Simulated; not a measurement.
# F2Mo2Sb3, PBE +U: a self-consistent calculation at fixed positions

Program: an electronic-structure code (development build), plane waves with its own PAW datasets. The cell is a known structure type with other elements put in, at an estimated volume. It was generated, and needn't be a real material.

## Input

Lengths are in Å, energies in eV and positions fractional. Keys for the starting density, mixing and convergence are left out.

```yaml
crystal:
  lattice:
    - [0.0, 3.586218, 0.0]
    - [6.339301, -1.793109, 0.0]
    - [2.41295, 0.0, -5.654347]
  atoms:
    - { symbol: F, position: [0.39147, 0.78294, 0.81937] }
    - { symbol: F, position: [0.60853, 0.21706, 0.18063] }
    - { symbol: Mo, position: [0.15766, 0.31532, 0.6741] }
    - { symbol: Mo, position: [0.84234, 0.68468, 0.3259] }
    - { symbol: Sb, position: [0.2512, 0.5024, 0.268] }
    - { symbol: Sb, position: [0.7488, 0.4976, 0.732] }
    - { symbol: Sb, position: [0.0, 0.0, 0.0] }
kpoints:
  mp_grid: { grid: [5, 3, 3], shift: [0.0, 0.5, 0.0] }
magnetization:
  spin_polarized: false
scf:
  occupations: { method: fermi_dirac }
  lower_state_search: "off"
hamiltonian:
  pseudopotentials: { kind: paw }
  xc: pbe
  hubbard:
    projectors: all-electron-ortho-atomic
    sites: [{ species: Mo, l: d, u_eff: 3.6 }]
basis:
  ecutwfc: 420
```

## Result

- Free energy: -30957.6775 eV per cell, -4422.5254 eV per atom (its zero depends on the PAW datasets)
- Energy extrapolated to zero smearing: -30957.6262 eV per cell
- Valence electrons: 87
- k-points at the start of the run: 23
- Spin: not polarised

Electrons near each atom are the smooth valence density's integral over a sphere (radii in Å: F 0.96, Mo 1.40, Sb 1.40). The spheres may overlap, only waves up to 11 Å⁻¹ are summed, and the values aren't ionic charges.

| Atom | Electrons |
|---|---|
| F 1 | 6.63 |
| F 2 | 6.63 |
| Mo 3 | 14.04 |
| Mo 4 | 14.04 |
| Sb 5 | 13.98 |
| Sb 6 | 13.98 |
| Sb 7 | 13.73 |

Eigenvalues of the Hubbard occupation matrices (for one spin):

- Mo 3 4d: 0.48 0.62 0.63 0.69 0.73
- Mo 4 4d: 0.48 0.62 0.63 0.69 0.73

Long-wave Fourier components of the smooth valence density, as its integral over the cell times exp(-iG·r), in electrons:

| h k l | d, Å | Re | Im |
|---|---|---|---|
| 0 1 0 | 5.831 | -19.5 | 0.00 |
| 0 0 1 | 5.654 | 4.44 | 0.00 |
| 0 1 1 | 5.207 | 27.8 | 0.00 |
| 0 1 -1 | 3.440 | 11.8 | 0.00 |
| 1 0 0 | 3.428 | 10.2 | 0.00 |
| 1 -1 0 | 3.428 | 10.2 | 0.00 |
| 0 2 1 | 3.142 | -7.99 | 0.00 |
| 1 0 1 | 3.094 | 2.10 | 0.00 |
| 1 -1 -1 | 3.094 | 2.10 | 0.00 |
| 0 1 2 | 3.058 | 8.67 | 0.00 |
| 0 2 0 | 2.915 | 5.66 | 0.00 |
| 0 0 2 | 2.827 | -23.7 | 0.00 |
| 1 0 -1 | 2.792 | 0.91 | 0.00 |
| 1 -1 1 | 2.792 | 0.92 | 0.00 |

This state isn't known to be the ground state.
